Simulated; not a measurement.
# Cl6W2, r2SCAN: a self-consistent calculation at fixed positions

Program: an electronic-structure code (development build), plane waves with its own PAW datasets. The cell is a known structure type with other elements put in, at an estimated volume. It was generated, and needn't be a real material.

## Input

Lengths are in Å, energies in eV and positions fractional. Keys for the starting density, mixing and convergence are left out.

```yaml
crystal:
  lattice:
    - [6.213218, 0.0, 0.0]
    - [-3.106609, 5.38081, 0.0]
    - [-3.106609, 1.793603, 5.923742]
  atoms:
    - { symbol: Cl, position: [0.7233, 0.9217, 0.2355] }
    - { symbol: Cl, position: [0.0783, 0.5661, 0.2355] }
    - { symbol: Cl, position: [0.4339, 0.2767, 0.2355] }
    - { symbol: Cl, position: [0.2767, 0.0783, 0.7645] }
    - { symbol: Cl, position: [0.9217, 0.4339, 0.7645] }
    - { symbol: Cl, position: [0.5661, 0.7233, 0.7645] }
    - { symbol: W, position: [0.33339, 0.66661, 0.00017] }
    - { symbol: W, position: [0.66661, 0.33339, 0.99983] }
kpoints:
  mp_grid: { grid: [4, 4, 3], shift: [0.0, 0.0, 0.0] }
magnetization:
  spin_polarized: false
scf:
  occupations: { method: fermi_dirac }
  lower_state_search: "off"
hamiltonian:
  pseudopotentials: { kind: paw }
  xc: r2scan
basis:
  ecutwfc: 500
```

## Result

- Free energy: -27300.9002 eV per cell, -3412.6125 eV per atom (its zero depends on the PAW datasets)
- Energy extrapolated to zero smearing: -27300.7541 eV per cell
- Valence electrons: 70
- k-points at the start of the run: 26
- Spin: not polarised

Electrons near each atom are the smooth valence density's integral over a sphere (radii in Å: Cl 1.28, W 1.40). The spheres may overlap, only waves up to 11 Å⁻¹ are summed, and the values aren't ionic charges.

| Atom | Electrons |
|---|---|
| Cl 1 | 6.30 |
| Cl 2 | 6.30 |
| Cl 3 | 6.30 |
| Cl 4 | 6.30 |
| Cl 5 | 6.30 |
| Cl 6 | 6.30 |
| W 7 | 12.31 |
| W 8 | 12.31 |

Long-wave Fourier components of the smooth valence density, as its integral over the cell times exp(-iG·r), in electrons:

| h k l | d, Å | Re | Im |
|---|---|---|---|
| 0 0 1 | 5.924 | 26.1 | 0.00 |
| 0 1 0 | 5.150 | -13.0 | 0.00 |
| 1 0 0 | 5.150 | -13.0 | 0.00 |
| 1 -1 -1 | 5.150 | -13.0 | 0.00 |
| 0 1 1 | 4.603 | -11.5 | 0.00 |
| 1 0 -1 | 4.603 | -11.5 | 0.00 |
| 1 -1 0 | 4.603 | -11.5 | 0.00 |
| 1 0 1 | 3.426 | -7.54 | 0.00 |
| 1 -1 -2 | 3.426 | -7.54 | 0.00 |
| 0 1 -1 | 3.426 | -7.54 | 0.00 |
| 1 1 0 | 3.107 | 4.44 | 0.00 |
| 1 -2 -1 | 3.107 | 4.44 | 0.00 |
| 2 -1 -1 | 3.107 | 4.44 | 0.00 |
| 0 1 2 | 2.966 | -5.92 | 0.00 |

This state isn't known to be the ground state.
